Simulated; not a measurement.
# Rh2Sb2, PBEsol +U: a self-consistent calculation at fixed positions

Program: an electronic-structure code (development build), plane waves with its own PAW datasets. The cell is a known structure type with other elements put in, at an estimated volume. It was generated, and needn't be a real material.

## Input

Lengths are in Å, energies in eV and positions fractional. Keys for the starting density, mixing and convergence are left out.

```yaml
crystal:
  lattice:
    - [2.81385549, 2.81385549, 0.0]
    - [-2.81385549, 2.81385549, 0.0]
    - [0.0, 0.0, 5.62771098]
  symmetry: { detect: false, time_reversal: true }
  atoms:
    - { symbol: Rh, position: [0.0, 0.0, 0.0], spin: 4.0 }
    - { symbol: Rh, position: [0.5, 0.5, 0.5], spin: -4.0 }
    - { symbol: Sb, position: [0.0, 0.0, 0.5] }
    - { symbol: Sb, position: [0.5, 0.5, 0.0] }
kpoints:
  mp_grid: { grid: [5, 5, 3], shift: [0.0, 0.0, 0.5] }
magnetization:
  spin_polarized: true
scf:
  occupations: { method: gaussian, width: 0.0662 }
  lower_state_search: "off"
hamiltonian:
  pseudopotentials: { kind: paw }
  xc: pbesol
  hubbard:
    projectors: all-electron-ortho-atomic
    sites: [{ l: d, u_eff: 1.31, site: 0 }, { l: d, u_eff: 1.31, site: 1 }]
basis:
  ecutwfc: 420
```

## Result

- Free energy: -25491.8617 eV per cell, -6372.9654 eV per atom (its zero depends on the PAW datasets)
- Energy extrapolated to zero smearing: -25491.8580 eV per cell
- Valence electrons: 64
- k-points at the start of the run: 38
- Spin: collinear, with every site's spin moment under 0.01 μB

Electrons near each atom are the smooth valence density's integral over a sphere (radii in Å: Rh 1.40, Sb 1.40). The spheres may overlap, only waves up to 11 Å⁻¹ are summed, and the values aren't ionic charges.

| Atom | Electrons |
|---|---|
| Rh 1 | 16.15 |
| Rh 2 | 16.15 |
| Sb 3 | 13.01 |
| Sb 4 | 13.01 |

Long-wave Fourier components of the smooth valence density, as its integral over the cell times exp(-iG·r), in electrons:

| h k l | d, Å | Re | Im |
|---|---|---|---|
| 0 1 1 | 3.249 | 4.10 | 0.00 |
| 0 1 -1 | 3.249 | 4.10 | 0.00 |
| 1 0 1 | 3.249 | 4.10 | 0.00 |
| 1 0 -1 | 3.249 | 4.10 | 0.00 |
| 0 0 2 | 2.814 | 36.9 | 0.00 |
| 1 1 0 | 2.814 | 36.8 | 0.00 |
| 1 -1 0 | 2.814 | 36.8 | 0.00 |
| 0 2 0 | 1.990 | 24.9 | 0.00 |
| 1 1 2 | 1.990 | 24.9 | 0.00 |
| 1 1 -2 | 1.990 | 24.9 | 0.00 |
| 1 -1 2 | 1.990 | 24.9 | 0.00 |
| 1 -1 -2 | 1.990 | 24.9 | 0.00 |
| 2 0 0 | 1.990 | 24.9 | 0.00 |
| 0 1 3 | 1.697 | 0.52 | 0.00 |

This state isn't known to be the ground state.
